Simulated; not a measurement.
# N, PBE: a self-consistent calculation at fixed positions

Program: an electronic-structure code (development build), plane waves with its own PAW datasets. The cell is a known structure type with other elements put in, at an estimated volume. It was generated, and needn't be a real material.

## Input

Lengths are in Å, energies in eV and positions fractional. Keys for the starting density, mixing and convergence are left out.

```yaml
crystal:
  lattice:
    - [-1.21335, 1.21335, 1.21335]
    - [1.21335, -1.21335, 1.21335]
    - [1.21335, 1.21335, -1.21335]
  atoms:
    - { symbol: "N", position: [0.0, 0.0, 0.0] }
kpoints:
  mp_grid: { grid: [10, 10, 10], shift: [0.0, 0.0, 0.0] }
magnetization:
  spin_polarized: false
scf:
  occupations: { method: fermi_dirac, width: 0.0779 }
  lower_state_search: "off"
hamiltonian:
  pseudopotentials: { kind: paw }
  xc: pbe
basis:
  ecutwfc: 420
```

## Result

- Free energy: -379.6850 eV per cell, -379.6850 eV per atom (its zero depends on the PAW datasets)
- Energy extrapolated to zero smearing: -379.6786 eV per cell
- Valence electrons: 5
- k-points at the start of the run: 47
- Spin: not polarised

Electrons near each atom are the smooth valence density's integral over a sphere (radii in Å: N 1.02). The spheres may overlap, only waves up to 11 Å⁻¹ are summed, and the values aren't ionic charges.

| Atom | Electrons |
|---|---|
| N 1 | 4.31 |

Long-wave Fourier components of the smooth valence density, as its integral over the cell times exp(-iG·r), in electrons:

| h k l | d, Å | Re | Im |
|---|---|---|---|
| 0 0 1 | 1.716 | 1.41 | 0.00 |
| 0 1 0 | 1.716 | 1.41 | 0.00 |
| 0 1 -1 | 1.716 | 1.41 | 0.00 |
| 1 0 0 | 1.716 | 1.41 | 0.00 |
| 1 0 -1 | 1.716 | 1.41 | 0.00 |
| 1 -1 0 | 1.716 | 1.41 | 0.00 |
| 1 1 -1 | 1.213 | 0.47 | 0.00 |
| 1 -1 1 | 1.213 | 0.47 | 0.00 |
| 1 -1 -1 | 1.213 | 0.47 | 0.00 |
| 0 2 -1 | 0.991 | 0.19 | 0.00 |
| 1 1 0 | 0.991 | 0.19 | 0.00 |
| 1 1 -2 | 0.991 | 0.19 | 0.00 |
| 2 0 -1 | 0.991 | 0.19 | 0.00 |
| 0 1 1 | 0.991 | 0.19 | 0.00 |

This state isn't known to be the ground state.
